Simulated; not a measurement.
# Sn2Mn4, HSE06: a self-consistent calculation at fixed positions

Program: an electronic-structure code (development build), plane waves with its own PAW datasets. The cell is strained, with displaced atoms. It was generated, and needn't be a real material.

## Input

Lengths are in Å, energies in eV and positions fractional. Keys for the starting density, mixing and convergence are left out.

```yaml
crystal:
  lattice:
    - [4.475261, -0.069571, 0.054034]
    - [-2.297881, 3.757632, -0.031999]
    - [0.067837, -0.007223, 5.64433]
  atoms:
    - { symbol: Sn, position: [0.316873, 0.654292, 0.251479] }
    - { symbol: Sn, position: [0.646453, 0.323976, 0.755429] }
    - { symbol: Mn, position: [0.329819, 0.662095, 0.750567], spin: 4.5 }
    - { symbol: Mn, position: [0.658751, 0.330276, 0.24811], spin: -4.5 }
    - { symbol: Mn, position: [0.987675, 0.974974, 0.987336], spin: 4.5 }
    - { symbol: Mn, position: [0.99497, 0.988407, 0.496905], spin: -4.5 }
kpoints:
  mp_grid: { grid: [3, 3, 2], shift: [0, 0, 0] }
magnetization:
  spin_polarized: true
scf:
  occupations: { method: fermi_dirac, width: 0.1328 }
hamiltonian:
  pseudopotentials: { kind: paw }
  xc: hse06
basis:
  ecutwfc: 420
```

## Result

The hybrid ran on the mesh above. Its free energy and density were then corrected to a 5×5×3 mesh, by adding the change that a PBE run showed between the two meshes.

- Free energy: -27647.7358 eV per cell, -4607.9560 eV per atom (its zero depends on the PAW datasets)
- Valence electrons: 88
- k-points at the start of the run: 10
- Spin: collinear
- Total spin moment of the cell: about -0.2 μB

Electrons near each atom are the smooth valence density's integral over a sphere (radii in Å: Sn 1.40, Mn 1.40). The spheres may overlap, only waves up to 11 Å⁻¹ are summed, and the values aren't ionic charges. The spin moments are the program's own, from other spheres that don't overlap.

| Atom | Electrons | Spin moment, μB |
|---|---|---|
| Sn 1 | 12.68 | 0.02 |
| Sn 2 | 12.71 | 0.02 |
| Mn 3 | 14.53 | -3.81 |
| Mn 4 | 14.52 | -3.84 |
| Mn 5 | 14.29 | 4.05 |
| Mn 6 | 14.26 | 4.08 |

Long-wave Fourier components of the smooth valence density, as its integral over the cell times exp(-iG·r), in electrons:

| h k l | d, Å | Re | Im |
|---|---|---|---|
| 0 0 1 | 5.643 | 0.46 | 0.79 |
| 1 -1 0 | 3.888 | 2.66 | -2.03 |
| 1 0 0 | 3.781 | 1.53 | -0.29 |
| 0 1 0 | 3.721 | 1.60 | 1.73 |
| 1 -1 1 | 3.235 | -3.86 | 0.31 |
| 1 0 1 | 3.170 | 3.39 | 0.47 |
| 1 -1 -1 | 3.170 | 3.44 | -1.96 |
| 1 0 -1 | 3.114 | -3.99 | 1.25 |
| 0 1 -1 | 3.110 | 3.61 | -0.71 |
| 0 1 1 | 3.104 | -4.21 | 1.69 |
| 0 0 2 | 2.821 | -15.7 | 2.49 |
| 1 -1 2 | 2.308 | 31.4 | 0.83 |
| 1 0 2 | 2.283 | 31.5 | 3.40 |
| 1 -1 -2 | 2.260 | 30.4 | -2.13 |

This state isn't known to be the ground state.
